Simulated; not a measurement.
# K4Na4Rh2Cu2Si2, a composed functional: a self-consistent calculation at fixed positions

Program: an electronic-structure code (development build), plane waves with its own PAW datasets. The cell is a stack of two films. It was generated, and needn't be a real material.

## Input

Lengths are in Å, energies in eV and positions fractional. Keys for the starting density, mixing and convergence are left out.

```yaml
crystal:
  lattice:
    - [4.103167, 0.05606, 0.032209]
    - [2.003032, -3.67282, -0.030722]
    - [0.18373, 0.308433, 23.635281]
  atoms:
    - { symbol: K, position: [0.828949, 0.272356, 0.134738] }
    - { symbol: K, position: [0.154118, 0.565851, 0.317402] }
    - { symbol: K, position: [0.504485, 0.94523, 0.494354] }
    - { symbol: K, position: [0.846067, 0.250309, 0.675165] }
    - { symbol: Na, position: [0.185094, 0.553801, 0.045976] }
    - { symbol: Na, position: [0.506146, 0.93366, 0.223049] }
    - { symbol: Na, position: [0.846253, 0.25693, 0.406418] }
    - { symbol: Na, position: [0.180332, 0.577087, 0.583585] }
    - { symbol: Rh, position: [0.158521, 0.675042, 0.882261] }
    - { symbol: Rh, position: [0.163122, 0.68685, 0.758114] }
    - { symbol: Cu, position: [0.795727, 0.37499, 0.942985] }
    - { symbol: Cu, position: [0.480629, 0.056052, 0.814623] }
    - { symbol: Si, position: [0.825072, 0.361558, 0.818656] }
    - { symbol: Si, position: [0.47783, 0.031257, 0.940343] }
kpoints:
  mp_grid: { grid: [5, 5, 1], shift: [0.0, 0.0, 0.5] }
magnetization:
  spin_polarized: false
scf:
  occupations: { method: fermi_dirac }
  lower_state_search: "off"
hamiltonian:
  pseudopotentials: { kind: paw }
  xc: { exchange: r2scan, correlation: pbesol }
basis:
  ecutwfc: 500
```

## Result

- Free energy: -39540.5582 eV per cell, -2824.3256 eV per atom (its zero depends on the PAW datasets)
- Energy extrapolated to zero smearing: -39540.4388 eV per cell
- Valence electrons: 152
- k-points at the start of the run: 13
- Spin: not polarised

Electrons near each atom are the smooth valence density's integral over a sphere (radii in Å: K 1.40, Na 1.40, Rh 1.40, Cu 1.40, Si 1.40). The spheres may overlap, only waves up to 11 Å⁻¹ are summed, and the values aren't ionic charges.

| Atom | Electrons |
|---|---|
| K 1 | 7.89 |
| K 2 | 7.88 |
| K 3 | 7.90 |
| K 4 | 7.92 |
| Na 5 | 8.22 |
| Na 6 | 8.29 |
| Na 7 | 8.30 |
| Na 8 | 8.28 |
| Rh 9 | 16.10 |
| Rh 10 | 16.08 |
| Cu 11 | 18.59 |
| Cu 12 | 18.68 |
| Si 13 | 3.27 |
| Si 14 | 3.20 |

Long-wave Fourier components of the smooth valence density, as its integral over the cell times exp(-iG·r), in electrons:

| h k l | d, Å | Re | Im |
|---|---|---|---|
| 0 0 1 | 23.627 | 28.0 | 38.3 |
| 0 0 2 | 11.814 | -9.82 | 33.7 |
| 0 0 3 | 7.876 | -18.1 | 5.56 |
| 0 0 4 | 5.907 | -1.82 | -1.26 |
| 0 0 5 | 4.726 | 5.30 | 9.39 |
| 0 0 6 | 3.938 | -12.1 | 10.1 |
| 0 1 0 | 3.699 | -13.8 | -1.51 |
| 0 1 -1 | 3.669 | -3.77 | -1.50 |
| 0 1 1 | 3.640 | -18.9 | -4.41 |
| 1 0 0 | 3.628 | 7.38 | -8.09 |
| 1 0 1 | 3.600 | 15.1 | 4.75 |
| 1 0 -1 | 3.572 | -10.3 | 1.32 |
| 0 1 -2 | 3.556 | -18.1 | -13.1 |
| 1 1 0 | 3.548 | 6.30 | 13.3 |

This state isn't known to be the ground state.
